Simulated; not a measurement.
# SrHGeGa, r2SCANh: a self-consistent calculation at fixed positions

Program: an electronic-structure code (development build), plane waves with its own PAW datasets. The cell matches entry 4124013 of the Crystallography Open Database, at 0.997 times its volume per atom.

## Input

Lengths are in Å, energies in eV and positions fractional. Keys for the starting density, mixing and convergence are left out.

```yaml
crystal:
  lattice:
    - [4.217801, 0.0, 0.0]
    - [-2.1089, 3.652727, 0.0]
    - [0.0, 0.0, 4.96404]
  atoms:
    - { symbol: Sr, position: [0.0, 0.0, 0.0] }
    - { symbol: H, position: [0.6667, 0.3333, 0.9056] }
    - { symbol: Ge, position: [0.3333, 0.6667, 0.4402] }
    - { symbol: Ga, position: [0.6667, 0.3333, 0.5585] }
kpoints:
  mp_grid: { grid: [3, 3, 2], shift: [0, 0, 0] }
magnetization:
  spin_polarized: false
scf:
  occupations: { method: gaussian, width: 0.0105 }
hamiltonian:
  pseudopotentials: { kind: paw }
  xc: r2scanh
basis:
  ecutwfc: 500
```

## Result

The hybrid ran on the mesh above. Its free energy and density were then corrected to a 5×5×4 mesh, by adding the change that an r2SCAN run showed between the two meshes.

- Free energy: -11665.6221 eV per cell, -2916.4055 eV per atom (its zero depends on the PAW datasets)
- Valence electrons: 38
- k-points at the start of the run: 8
- Spin: not polarised

Electrons near each atom are the smooth valence density's integral over a sphere (radii in Å: Sr 1.40, H 0.66, Ge 1.40, Ga 1.40). The spheres may overlap, only waves up to 11 Å⁻¹ are summed, and the values aren't ionic charges.

| Atom | Electrons |
|---|---|
| Sr 1 | 8.00 |
| H 2 | 0.70 |
| Ge 3 | 13.13 |
| Ga 4 | 12.27 |

Long-wave Fourier components of the smooth valence density, as its integral over the cell times exp(-iG·r), in electrons:

| h k l | d, Å | Re | Im |
|---|---|---|---|
| 0 0 1 | 4.964 | -13.7 | 0.06 |
| 1 0 0 | 3.653 | -5.21 | -0.02 |
| 0 1 0 | 3.653 | -5.21 | 0.02 |
| 1 -1 0 | 3.653 | -5.23 | 0.02 |
| 0 1 1 | 2.942 | 19.1 | -1.02 |
| 0 1 -1 | 2.942 | 6.61 | -0.94 |
| 1 0 1 | 2.942 | 6.61 | 0.94 |
| 1 0 -1 | 2.942 | 19.1 | 1.02 |
| 1 -1 1 | 2.942 | 19.1 | -1.02 |
| 1 -1 -1 | 2.942 | 6.63 | -0.94 |
| 0 0 2 | 2.482 | 16.0 | 0.95 |
| 1 1 0 | 2.109 | 17.9 | 0.00 |
| 2 -1 0 | 2.109 | 17.9 | 0.00 |
| 1 -2 0 | 2.109 | 17.9 | 0.00 |

This state isn't known to be the ground state.
